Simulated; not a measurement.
# Si2Co2Cr2, PBE: a self-consistent calculation at fixed positions

Program: an electronic-structure code (development build), plane waves with its own PAW datasets. The cell is a known structure type with other elements put in, then strained and with its atoms displaced. It was generated, and needn't be a real material.

## Input

Lengths are in Å, energies in eV and positions fractional. Keys for the starting density, mixing and convergence are left out.

```yaml
crystal:
  lattice:
    - [4.074465, -0.020527, 0.006853]
    - [-2.05501, 3.512863, -0.013243]
    - [0.008616, -0.014252, 5.215895]
  atoms:
    - { symbol: Si, position: [0.304025, 0.648671, 0.746283] }
    - { symbol: Si, position: [0.687816, 0.290102, 0.260596] }
    - { symbol: Co, position: [0.329778, 0.684874, 0.273343] }
    - { symbol: Co, position: [0.692143, 0.386022, 0.779859] }
    - { symbol: Cr, position: [0.020035, 0.023876, 0.001872] }
    - { symbol: Cr, position: [0.011982, 0.00284, 0.476739] }
kpoints:
  mp_grid: { grid: [5, 5, 4], shift: [0.0, 0.0, 0.5] }
magnetization:
  spin_polarized: false
scf:
  occupations: { method: gaussian, width: 0.061 }
  lower_state_search: "off"
hamiltonian:
  pseudopotentials: { kind: paw }
  xc: pbe
basis:
  ecutwfc: 420
```

## Result

- Free energy: -18279.9216 eV per cell, -3046.6536 eV per atom (its zero depends on the PAW datasets)
- Energy extrapolated to zero smearing: -18279.9143 eV per cell
- Valence electrons: 70
- k-points at the start of the run: 50
- Spin: not polarised

Electrons near each atom are the smooth valence density's integral over a sphere (radii in Å: Si 1.40, Co 1.39, Cr 1.40). The spheres may overlap, only waves up to 11 Å⁻¹ are summed, and the values aren't ionic charges.

| Atom | Electrons |
|---|---|
| Si 1 | 3.78 |
| Si 2 | 3.92 |
| Co 3 | 17.21 |
| Co 4 | 17.09 |
| Cr 5 | 13.55 |
| Cr 6 | 13.62 |

Long-wave Fourier components of the smooth valence density, as its integral over the cell times exp(-iG·r), in electrons:

| h k l | d, Å | Re | Im |
|---|---|---|---|
| 0 0 1 | 5.216 | 0.50 | -2.02 |
| 1 -1 0 | 3.537 | 5.46 | -2.00 |
| 1 0 0 | 3.506 | 8.11 | -1.33 |
| 0 1 0 | 3.502 | 3.57 | 1.56 |
| 1 -1 1 | 2.935 | 20.3 | -0.72 |
| 1 -1 -1 | 2.920 | -19.3 | -5.02 |
| 0 1 -1 | 2.915 | -18.5 | 1.83 |
| 1 0 1 | 2.910 | -20.4 | 3.45 |
| 1 0 -1 | 2.910 | 20.6 | 3.10 |
| 0 1 1 | 2.900 | 16.5 | -10.6 |
| 0 0 2 | 2.608 | -6.93 | 10.0 |
| 1 -1 2 | 2.105 | 24.0 | -0.30 |
| 0 1 -2 | 2.097 | 24.4 | -1.71 |
| 1 -1 -2 | 2.094 | 21.3 | 2.14 |

This state isn't known to be the ground state.
